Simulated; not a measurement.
# MgAu, a composed functional: a self-consistent calculation at fixed positions

Program: an electronic-structure code (development build), plane waves with its own PAW datasets. The cell is a known structure type with other elements put in, then strained and with its atoms displaced. It was generated, and needn't be a real material.

## Input

Lengths are in Å, energies in eV and positions fractional. Keys for the starting density, mixing and convergence are left out.

```yaml
crystal:
  lattice:
    - [3.185418, -0.007877, -0.009709]
    - [-0.007877, 3.16687, 0.006732]
    - [-0.009709, 0.006732, 3.17145]
  atoms:
    - { symbol: Mg, position: [0.482217, 0.51121, 0.469286] }
    - { symbol: Au, position: [0.023065, 0.98304, 0.005557] }
kpoints:
  mp_grid: { grid: [6, 6, 6], shift: [0.5, 0.5, 0.5] }
magnetization:
  spin_polarized: false
scf:
  occupations: { method: methfessel_paxton, width: 0.0554 }
  lower_state_search: "off"
hamiltonian:
  pseudopotentials: { kind: paw }
  xc: { exchange: r2scan, correlation: pbesol }
basis:
  ecutwfc: 500
```

## Result

- Free energy: -15106.7128 eV per cell, -7553.3564 eV per atom (its zero depends on the PAW datasets)
- Energy extrapolated to zero smearing: -15106.7125 eV per cell
- Valence electrons: 29
- k-points at the start of the run: 108
- Spin: not polarised

Electrons near each atom are the smooth valence density's integral over a sphere (radii in Å: Mg 1.40, Au 1.40). The spheres may overlap, only waves up to 11 Å⁻¹ are summed, and the values aren't ionic charges.

| Atom | Electrons |
|---|---|
| Mg 1 | 9.29 |
| Au 2 | 18.06 |

Long-wave Fourier components of the smooth valence density, as its integral over the cell times exp(-iG·r), in electrons:

| h k l | d, Å | Re | Im |
|---|---|---|---|
| 1 0 0 | 3.185 | 4.98 | -2.63 |
| 0 0 1 | 3.171 | 5.17 | -1.86 |
| 0 1 0 | 3.167 | 4.98 | 1.85 |
| 1 0 -1 | 2.254 | 14.5 | -1.43 |
| 1 -1 0 | 2.251 | 14.2 | -0.99 |
| 0 1 1 | 2.246 | 14.5 | 1.35 |
| 1 0 1 | 2.241 | 14.1 | 0.33 |
| 1 1 0 | 2.240 | 14.5 | -0.07 |
| 0 1 -1 | 2.236 | 14.2 | -0.41 |
| 1 -1 -1 | 1.842 | 0.45 | -1.24 |
| 1 1 -1 | 1.831 | 0.60 | 0.80 |
| 1 -1 1 | 1.829 | 0.66 | -3.67 |
| 1 1 1 | 1.829 | 0.66 | -1.70 |
| 2 0 0 | 1.593 | 8.96 | -0.18 |

This state isn't known to be the ground state.
